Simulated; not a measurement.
# Se4Al2CdK2RuF6, r2SCAN: a self-consistent calculation at fixed positions

Program: an electronic-structure code (development build), plane waves with its own PAW datasets. The cell is a stack of two films. It was generated, and needn't be a real material.

## Input

Lengths are in Å, energies in eV and positions fractional. Keys for the starting density, mixing and convergence are left out.

```yaml
crystal:
  lattice:
    - [6.098604, 0.199053, -0.065234]
    - [3.239487, 5.763929, -0.025245]
    - [-0.097824, 0.011571, 8.980416]
  atoms:
    - { symbol: Se, position: [0.396439, 0.093895, 0.271238] }
    - { symbol: Se, position: [0.084386, 0.710732, 0.36172] }
    - { symbol: Se, position: [0.745173, 0.300265, 0.504667] }
    - { symbol: Se, position: [0.637988, 0.503768, 0.111967] }
    - { symbol: Al, position: [0.160458, 0.038641, 0.438877] }
    - { symbol: Al, position: [0.481717, 0.386399, 0.317812] }
    - { symbol: Cd, position: [0.087686, 0.147704, 0.026816] }
    - { symbol: K, position: [0.555879, 0.322113, 0.8697] }
    - { symbol: K, position: [0.864326, 0.670729, 0.88642] }
    - { symbol: Ru, position: [0.2281, 0.995432, 0.688661] }
    - { symbol: F, position: [0.436153, 0.775938, 0.875945] }
    - { symbol: F, position: [0.953113, 0.99971, 0.89047] }
    - { symbol: F, position: [0.223508, 0.234748, 0.878289] }
    - { symbol: F, position: [0.836477, 0.336192, 0.672549] }
    - { symbol: F, position: [0.532784, 0.999223, 0.678141] }
    - { symbol: F, position: [0.191761, 0.681194, 0.658215] }
kpoints:
  mp_grid: { grid: [4, 3, 2], shift: [0.0, 0.0, 0.0] }
magnetization:
  spin_polarized: false
scf:
  occupations: { method: fermi_dirac }
  lower_state_search: "off"
hamiltonian:
  pseudopotentials: { kind: paw }
  xc: r2scan
basis:
  ecutwfc: 500
```

## Result

- Free energy: -45094.9151 eV per cell, -2818.4322 eV per atom (its zero depends on the PAW datasets)
- Energy extrapolated to zero smearing: -45094.8078 eV per cell
- Valence electrons: 166
- k-points at the start of the run: 14
- Spin: not polarised

Electrons near each atom are the smooth valence density's integral over a sphere (radii in Å: Se 1.40, Al 1.40, Cd 1.40, K 1.40, Ru 1.40, F 0.96). The spheres may overlap, only waves up to 11 Å⁻¹ are summed, and the values aren't ionic charges.

| Atom | Electrons |
|---|---|
| Se 1 | 15.26 |
| Se 2 | 15.04 |
| Se 3 | 16.14 |
| Se 4 | 15.12 |
| Al 5 | 2.61 |
| Al 6 | 2.62 |
| Cd 7 | 19.25 |
| K 8 | 8.05 |
| K 9 | 7.91 |
| Ru 10 | 15.10 |
| F 11 | 6.71 |
| F 12 | 6.80 |
| F 13 | 6.86 |
| F 14 | 6.87 |
| F 15 | 6.74 |
| F 16 | 6.64 |

Long-wave Fourier components of the smooth valence density, as its integral over the cell times exp(-iG·r), in electrons:

| h k l | d, Å | Re | Im |
|---|---|---|---|
| 0 0 1 | 8.979 | 11.3 | 14.5 |
| 0 1 0 | 5.655 | 16.2 | -21.9 |
| 1 1 0 | 5.515 | 18.6 | -32.3 |
| 1 0 0 | 5.218 | 5.72 | -13.2 |
| 0 1 1 | 4.793 | 0.20 | 4.66 |
| 0 1 -1 | 4.777 | 0.49 | -19.8 |
| 1 1 -1 | 4.737 | -19.7 | -30.3 |
| 1 1 1 | 4.662 | 2.88 | -17.0 |
| 1 0 -1 | 4.552 | -0.51 | -7.23 |
| 0 0 2 | 4.489 | -0.89 | 6.88 |
| 1 0 1 | 4.472 | 2.62 | 3.42 |
| 0 1 2 | 3.522 | -25.2 | -13.1 |
| 1 1 -2 | 3.513 | 55.5 | -2.23 |
| 0 1 -2 | 3.510 | -0.74 | -20.0 |

This state isn't known to be the ground state.
